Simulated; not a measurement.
# CaMn2Bi2, a composed functional: a self-consistent calculation at fixed positions

Program: an electronic-structure code (development build), plane waves with its own PAW datasets. The cell is a known structure type with other elements put in, at an estimated volume. It was generated, and needn't be a real material.

## Input

Lengths are in Å, energies in eV and positions fractional. Keys for the starting density, mixing and convergence are left out.

```yaml
crystal:
  lattice:
    - [4.66032, 0.0, 0.0]
    - [-2.33016, 4.035957, 0.0]
    - [0.0, 0.0, 7.548699]
  atoms:
    - { symbol: Ca, position: [0.0, 0.0, 0.0] }
    - { symbol: Mn, position: [0.3333, 0.6667, 0.6301], spin: 4.5 }
    - { symbol: Mn, position: [0.6667, 0.3333, 0.3699], spin: -4.5 }
    - { symbol: Bi, position: [0.3333, 0.6667, 0.2413] }
    - { symbol: Bi, position: [0.6667, 0.3333, 0.7587] }
kpoints:
  mp_grid: { grid: [3, 3, 1], shift: [0, 0, 0] }
magnetization:
  spin_polarized: true
scf:
  occupations: { method: fermi_dirac }
hamiltonian:
  pseudopotentials: { kind: paw }
  xc:
    exchange: pbe
    correlation: pbe
    exx: { coeff: 0.214, omega: 0.205 }
basis:
  ecutwfc: 420
```

## Result

The hybrid ran on the mesh above. Its free energy and density were then corrected to a 5×5×3 mesh, by adding the change that a PBE run showed between the two meshes.

- Free energy: -34415.3617 eV per cell, -6883.0723 eV per atom (its zero depends on the PAW datasets)
- Valence electrons: 70
- k-points at the start of the run: 4
- Spin: collinear
- Total spin moment of the cell: about 0.0 μB

Electrons near each atom are the smooth valence density's integral over a sphere (radii in Å: Ca 1.40, Mn 1.40, Bi 1.40). The spheres may overlap, only waves up to 11 Å⁻¹ are summed, and the values aren't ionic charges. The spin moments are the program's own, from other spheres that don't overlap.

| Atom | Electrons | Spin moment, μB |
|---|---|---|
| Ca 1 | 8.36 | 0.00 |
| Mn 2 | 13.82 | 4.50 |
| Mn 3 | 13.82 | -4.50 |
| Bi 4 | 13.10 | -0.01 |
| Bi 5 | 13.10 | 0.01 |

Long-wave Fourier components of the smooth valence density, as its integral over the cell times exp(-iG·r), in electrons:

| h k l | d, Å | Re | Im |
|---|---|---|---|
| 0 0 1 | 7.549 | -8.80 | 0.00 |
| 1 0 0 | 4.036 | -15.4 | 0.00 |
| 0 1 0 | 4.036 | -15.4 | 0.00 |
| 1 -1 0 | 4.036 | -15.4 | 0.00 |
| 0 0 2 | 3.774 | -14.5 | 0.00 |
| 0 1 1 | 3.559 | 15.5 | 0.00 |
| 0 1 -1 | 3.559 | 11.4 | 0.00 |
| 1 0 1 | 3.559 | 11.4 | 0.00 |
| 1 0 -1 | 3.559 | 15.5 | 0.00 |
| 1 -1 1 | 3.559 | 15.5 | 0.00 |
| 1 -1 -1 | 3.559 | 11.4 | 0.00 |
| 0 1 2 | 2.757 | 31.1 | 0.00 |
| 0 1 -2 | 2.757 | -5.30 | 0.00 |
| 1 0 2 | 2.757 | -5.30 | 0.00 |

This state isn't known to be the ground state.
